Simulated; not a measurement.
# Zn2CSb2, r2SCAN: a self-consistent calculation at fixed positions

Program: an electronic-structure code (development build), plane waves with its own PAW datasets. The cell is a known structure type with other elements put in, then strained and with its atoms displaced. It was generated, and needn't be a real material.

## Input

Lengths are in Å, energies in eV and positions fractional. Keys for the starting density, mixing and convergence are left out.

```yaml
crystal:
  lattice:
    - [3.960108, -0.002004, -0.060204]
    - [-1.98179, 3.58183, 0.013283]
    - [-0.101185, -0.032641, 6.628048]
  atoms:
    - { symbol: Zn, position: [0.323509, 0.665408, 0.639789] }
    - { symbol: Zn, position: [0.661908, 0.320417, 0.382777] }
    - { symbol: C, position: [0.017932, 0.029754, 0.994346] }
    - { symbol: Sb, position: [0.350523, 0.672251, 0.262914] }
    - { symbol: Sb, position: [0.663146, 0.331352, 0.757027] }
kpoints:
  mp_grid: { grid: [5, 5, 3], shift: [0.5, 0.0, 0.0] }
magnetization:
  spin_polarized: false
scf:
  occupations: { method: fermi_dirac }
  lower_state_search: "off"
hamiltonian:
  pseudopotentials: { kind: paw }
  xc: r2scan
basis:
  ecutwfc: 500
```

## Result

- Free energy: -19894.4602 eV per cell, -3978.8920 eV per atom (its zero depends on the PAW datasets)
- Energy extrapolated to zero smearing: -19894.4261 eV per cell
- Valence electrons: 58
- k-points at the start of the run: 38
- Spin: not polarised

Electrons near each atom are the smooth valence density's integral over a sphere (radii in Å: Zn 1.40, C 1.06, Sb 1.40). The spheres may overlap, only waves up to 11 Å⁻¹ are summed, and the values aren't ionic charges.

| Atom | Electrons |
|---|---|
| Zn 1 | 11.73 |
| Zn 2 | 11.74 |
| C 3 | 3.07 |
| Sb 4 | 13.31 |
| Sb 5 | 13.32 |

Long-wave Fourier components of the smooth valence density, as its integral over the cell times exp(-iG·r), in electrons:

| h k l | d, Å | Re | Im |
|---|---|---|---|
| 0 0 1 | 6.625 | -12.0 | 1.21 |
| 0 1 0 | 3.581 | -15.7 | -0.76 |
| 1 -1 0 | 3.466 | -16.5 | 0.47 |
| 1 0 0 | 3.463 | -17.2 | -0.22 |
| 0 0 2 | 3.313 | -17.3 | 2.68 |
| 0 1 -1 | 3.163 | 2.86 | 0.58 |
| 0 1 1 | 3.138 | 13.1 | -1.40 |
| 1 0 -1 | 3.109 | 12.6 | -0.64 |
| 1 -1 -1 | 3.100 | 3.18 | 0.82 |
| 1 -1 1 | 3.044 | 14.3 | -1.00 |
| 1 0 1 | 3.030 | 4.06 | 0.96 |
| 0 1 -2 | 2.443 | -3.50 | -1.92 |
| 1 0 -2 | 2.432 | 22.1 | 2.79 |
| 1 -1 -2 | 2.422 | -3.08 | -1.03 |

This state isn't known to be the ground state.
